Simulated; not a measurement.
# S2, revPBE0: a self-consistent calculation at fixed positions

Program: an electronic-structure code (development build), plane waves with its own PAW datasets. The system is an isolated atom, molecule or cluster in a periodic box.

## Input

Lengths are in Å, energies in eV and positions fractional. Keys for the starting density, mixing and convergence are left out.

```yaml
crystal:
  lattice:
    - [11.585815, 0.0, 0.0]
    - [0.0, 11.585815, 0.0]
    - [0.0, 0.0, 11.585815]
  atoms:
    - { symbol: S, position: [0.5, 0.5, 0.425673981], spin: 1.0 }
    - { symbol: S, position: [0.5, 0.5, 0.574326019], spin: 1.0 }
kpoints:
  mp_grid: { grid: [1, 1, 1], shift: [0, 0, 0] }
magnetization:
  spin_polarized: true
scf:
  occupations: { method: fermi_dirac }
hamiltonian:
  pseudopotentials: { kind: paw }
  xc: revpbe0
basis:
  ecutwfc: 420
```

## Result

- Free energy: -1807.8101 eV per cell, -903.9051 eV per atom (its zero depends on the PAW datasets)
- Energy extrapolated to zero smearing: -1807.8101 eV per cell
- Valence electrons: 12
- k-points at the start of the run: 1
- Spin: collinear
- Total spin moment of the cell: about 2.0 μB

Electrons near each atom are the smooth valence density's integral over a sphere (radii in Å: S 1.32). The spheres may overlap, only waves up to 11 Å⁻¹ are summed, and the values aren't ionic charges. The spin moments are the program's own, from other spheres that don't overlap.

| Atom | Electrons | Spin moment, μB |
|---|---|---|
| S 1 | 5.74 | 0.31 |
| S 2 | 5.74 | 0.31 |

Long-wave Fourier components of the smooth valence density, as its integral over the cell times exp(-iG·r), in electrons:

| h k l | d, Å | Re | Im |
|---|---|---|---|
| 0 0 1 | 11.586 | -10.1 | 0.00 |
| 0 1 0 | 11.586 | -11.3 | 0.00 |
| 1 0 0 | 11.586 | -11.3 | 0.00 |
| 0 1 1 | 8.192 | 9.53 | 0.00 |
| 0 1 -1 | 8.192 | 9.53 | 0.00 |
| 1 0 1 | 8.192 | 9.53 | 0.00 |
| 1 0 -1 | 8.192 | 9.53 | 0.00 |
| 1 1 0 | 8.192 | 10.7 | 0.00 |
| 1 -1 0 | 8.192 | 10.7 | 0.00 |
| 1 1 1 | 6.689 | -9.00 | 0.00 |
| 1 1 -1 | 6.689 | -9.00 | 0.00 |
| 1 -1 1 | 6.689 | -9.00 | 0.00 |
| 1 -1 -1 | 6.689 | -9.00 | 0.00 |
| 0 0 2 | 5.793 | 5.67 | 0.00 |

This state isn't known to be the ground state.
